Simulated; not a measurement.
# SrCoO3, r2SCAN: a self-consistent calculation at fixed positions

Program: an electronic-structure code (development build), plane waves with its own PAW datasets. The cell is a known structure type with other elements put in, at an estimated volume. It was generated, and needn't be a real material.

## Input

Lengths are in Å, energies in eV and positions fractional. Keys for the starting density, mixing and convergence are left out.

```yaml
crystal:
  lattice:
    - [3.88050863, 0.0, 0.0]
    - [0.0, 3.88050863, 0.0]
    - [0.0, 0.0, 3.89816661]
  atoms:
    - { symbol: Sr, position: [0.0, 0.0, 0.0] }
    - { symbol: Co, position: [0.5, 0.5, 0.5] }
    - { symbol: O, position: [0.5, 0.5, 0.0] }
    - { symbol: O, position: [0.5, 0.0, 0.5] }
    - { symbol: O, position: [0.0, 0.5, 0.5] }
kpoints:
  mp_grid: { grid: [5, 5, 5], shift: [0.5, 0.5, 0.0] }
magnetization:
  spin_polarized: false
scf:
  occupations: { method: fermi_dirac }
  lower_state_search: "off"
hamiltonian:
  pseudopotentials: { kind: paw }
  xc: r2scan
basis:
  ecutwfc: 500
```

## Result

- Free energy: -10393.6206 eV per cell, -2078.7241 eV per atom (its zero depends on the PAW datasets)
- Energy extrapolated to zero smearing: -10393.5077 eV per cell
- Valence electrons: 45
- k-points at the start of the run: 18
- Spin: not polarised

Electrons near each atom are the smooth valence density's integral over a sphere (radii in Å: Sr 1.40, Co 1.39, O 0.95). The spheres may overlap, only waves up to 11 Å⁻¹ are summed, and the values aren't ionic charges.

| Atom | Electrons |
|---|---|
| Sr 1 | 8.02 |
| Co 2 | 17.42 |
| O 3 | 5.64 |
| O 4 | 5.64 |
| O 5 | 5.64 |

Long-wave Fourier components of the smooth valence density, as the integral over the cell of the density times exp(-iG·r), in electrons:

| h k l | d, Å | Re | Im |
|---|---|---|---|
| 0 0 1 | 3.898 | -12.8 | 0.00 |
| 0 1 0 | 3.881 | -12.8 | 0.00 |
| 1 0 0 | 3.881 | -12.8 | 0.00 |
| 0 1 1 | 2.750 | 11.7 | 0.00 |
| 0 1 -1 | 2.750 | 11.7 | 0.00 |
| 1 0 1 | 2.750 | 11.7 | 0.00 |
| 1 0 -1 | 2.750 | 11.7 | 0.00 |
| 1 1 0 | 2.744 | 11.7 | 0.00 |
| 1 -1 0 | 2.744 | 11.7 | 0.00 |
| 1 1 1 | 2.244 | 3.02 | 0.00 |
| 1 1 -1 | 2.244 | 3.02 | 0.00 |
| 1 -1 1 | 2.244 | 3.02 | 0.00 |
| 1 -1 -1 | 2.244 | 3.02 | 0.00 |
| 0 0 2 | 1.949 | 20.1 | 0.00 |

This state isn't known to be the ground state. Spin polarisation was switched off, and a magnetic state may lie much lower.
